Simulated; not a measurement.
# Ta4Au2P4O2, PBE: a self-consistent calculation at fixed positions

Program: an electronic-structure code (development build), plane waves with its own PAW datasets. The cell is a known structure type with other elements put in, at an estimated volume. It was generated, and needn't be a real material.

## Input

Lengths are in Å, energies in eV and positions fractional. Keys for the starting density, mixing and convergence are left out.

```yaml
crystal:
  lattice:
    - [0.0, 3.902033, 0.0]
    - [6.938876, -1.951017, 0.0]
    - [-0.940542, 1.951017, -6.929545]
  atoms:
    - { symbol: Ta, position: [0.13209, 0.95247, 0.68829] }
    - { symbol: Ta, position: [0.86791, 0.04753, 0.31171] }
    - { symbol: Ta, position: [0.17322, 0.61468, 0.26824] }
    - { symbol: Ta, position: [0.82678, 0.38532, 0.73176] }
    - { symbol: Au, position: [0.4117, 0.69816, 0.87476] }
    - { symbol: Au, position: [0.5883, 0.30184, 0.12524] }
    - { symbol: P, position: [0.1487, 0.2689, 0.9715] }
    - { symbol: P, position: [0.8513, 0.7311, 0.0285] }
    - { symbol: P, position: [0.5495, 0.646, 0.547] }
    - { symbol: P, position: [0.4505, 0.354, 0.453] }
    - { symbol: O, position: [0.277, 0.9241, 0.3701] }
    - { symbol: O, position: [0.723, 0.0759, 0.6299] }
kpoints:
  mp_grid: { grid: [5, 3, 3], shift: [0.5, 0.5, 0.5] }
magnetization:
  spin_polarized: false
scf:
  occupations: { method: cold, width: 0.0304 }
  lower_state_search: "off"
hamiltonian:
  pseudopotentials: { kind: paw }
  xc: pbe
basis:
  ecutwfc: 420
```

## Result

- Free energy: -70182.5791 eV per cell, -5848.5483 eV per atom (its zero depends on the PAW datasets)
- Energy extrapolated to zero smearing: -70182.5783 eV per cell
- Valence electrons: 122
- k-points at the start of the run: 23
- Spin: not polarised

Electrons near each atom are the smooth valence density's integral over a sphere (radii in Å: Ta 1.40, Au 1.40, P 1.39, O 0.95). The spheres may overlap, only waves up to 11 Å⁻¹ are summed, and the values aren't ionic charges.

| Atom | Electrons |
|---|---|
| Ta 1 | 11.00 |
| Ta 2 | 11.00 |
| Ta 3 | 11.06 |
| Ta 4 | 11.06 |
| Au 5 | 18.47 |
| Au 6 | 18.47 |
| P 7 | 5.21 |
| P 8 | 5.21 |
| P 9 | 5.16 |
| P 10 | 5.16 |
| O 11 | 5.72 |
| O 12 | 5.72 |

Long-wave Fourier components of the smooth valence density, as its integral over the cell times exp(-iG·r), in electrons:

| h k l | d, Å | Re | Im |
|---|---|---|---|
| 0 0 1 | 6.929 | 5.80 | 0.00 |
| 0 1 0 | 6.876 | -2.37 | 0.00 |
| 0 1 -1 | 5.246 | -5.52 | 0.00 |
| 0 1 1 | 4.582 | -25.2 | 0.00 |
| 1 0 0 | 3.657 | -8.33 | 0.00 |
| 1 -1 1 | 3.657 | -8.33 | 0.00 |
| 1 0 1 | 3.590 | -12.2 | 0.00 |
| 1 -1 0 | 3.590 | -12.2 | 0.00 |
| 0 0 2 | 3.465 | -17.9 | 0.00 |
| 0 2 0 | 3.438 | -6.45 | 0.00 |
| 0 1 -2 | 3.276 | 21.4 | 0.00 |
| 0 2 -1 | 3.259 | -20.7 | 0.00 |
| 1 0 -1 | 2.967 | -11.8 | 0.00 |
| 1 -1 2 | 2.967 | -11.7 | 0.00 |

This state isn't known to be the ground state.
